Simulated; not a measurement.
# PdFe, HSE06: a self-consistent calculation at fixed positions

Program: an electronic-structure code (development build), plane waves with its own PAW datasets. The cell is a known structure type with other elements put in, then strained and with its atoms displaced. It was generated, and needn't be a real material.

## Input

Lengths are in Å, energies in eV and positions fractional. Keys for the starting density, mixing and convergence are left out.

```yaml
crystal:
  lattice:
    - [2.741202, 0.040703, -0.064915]
    - [0.040703, 2.589754, -0.071089]
    - [-0.086802, -0.095058, 3.517415]
  atoms:
    - { symbol: Pd, position: [0.573487, 0.376237, 0.477348], spin: 1.0 }
    - { symbol: Fe, position: [0.070051, 0.121574, 0.98026], spin: -4.0 }
kpoints:
  mp_grid: { grid: [4, 4, 3], shift: [0, 0, 0] }
magnetization:
  spin_polarized: true
scf:
  occupations: { method: fermi_dirac }
hamiltonian:
  pseudopotentials: { kind: paw }
  xc: hse06
basis:
  ecutwfc: 420
```

## Result

The hybrid ran on the mesh above. Its free energy and density were then corrected to a 7×7×5 mesh, by adding the change that a PBE run showed between the two meshes.

- Free energy: -11453.6022 eV per cell, -5726.8011 eV per atom (its zero depends on the PAW datasets)
- Valence electrons: 34
- k-points at the start of the run: 26
- Spin: collinear
- Total spin moment of the cell: about -3.5 μB

Electrons near each atom are the smooth valence density's integral over a sphere (radii in Å: Pd 1.40, Fe 1.40). The spheres may overlap, only waves up to 11 Å⁻¹ are summed, and the values aren't ionic charges. The spin moments are the program's own, from other spheres that don't overlap.

| Atom | Electrons | Spin moment, μB |
|---|---|---|
| Pd 1 | 17.95 | -0.35 |
| Fe 2 | 16.10 | -3.20 |

Long-wave Fourier components of the smooth valence density, as the integral over the cell of the density times exp(-iG·r), in electrons:

| h k l | d, Å | Re | Im |
|---|---|---|---|
| 0 0 1 | 3.511 | -0.65 | -0.33 |
| 1 0 0 | 2.738 | 0.07 | 0.23 |
| 0 1 0 | 2.586 | 0.19 | -14.3 |
| 1 0 -1 | 2.210 | 14.8 | -9.74 |
| 0 1 -1 | 2.137 | 12.1 | -2.05 |
| 1 0 1 | 2.111 | 16.0 | -5.25 |
| 0 1 1 | 2.031 | 11.4 | 0.92 |
| 1 1 0 | 1.907 | 9.38 | -5.30 |
| 1 -1 0 | 1.854 | 9.44 | -3.73 |
| 0 0 2 | 1.755 | 12.8 | 3.48 |
| 1 1 -1 | 1.729 | -3.95 | -7.94 |
| 1 -1 1 | 1.644 | 3.67 | 7.51 |
| 1 -1 -1 | 1.635 | 5.64 | 6.39 |
| 1 1 1 | 1.627 | -1.40 | -8.16 |

This state isn't known to be the ground state. The atoms' spin moments are those before the correction to the finer mesh.
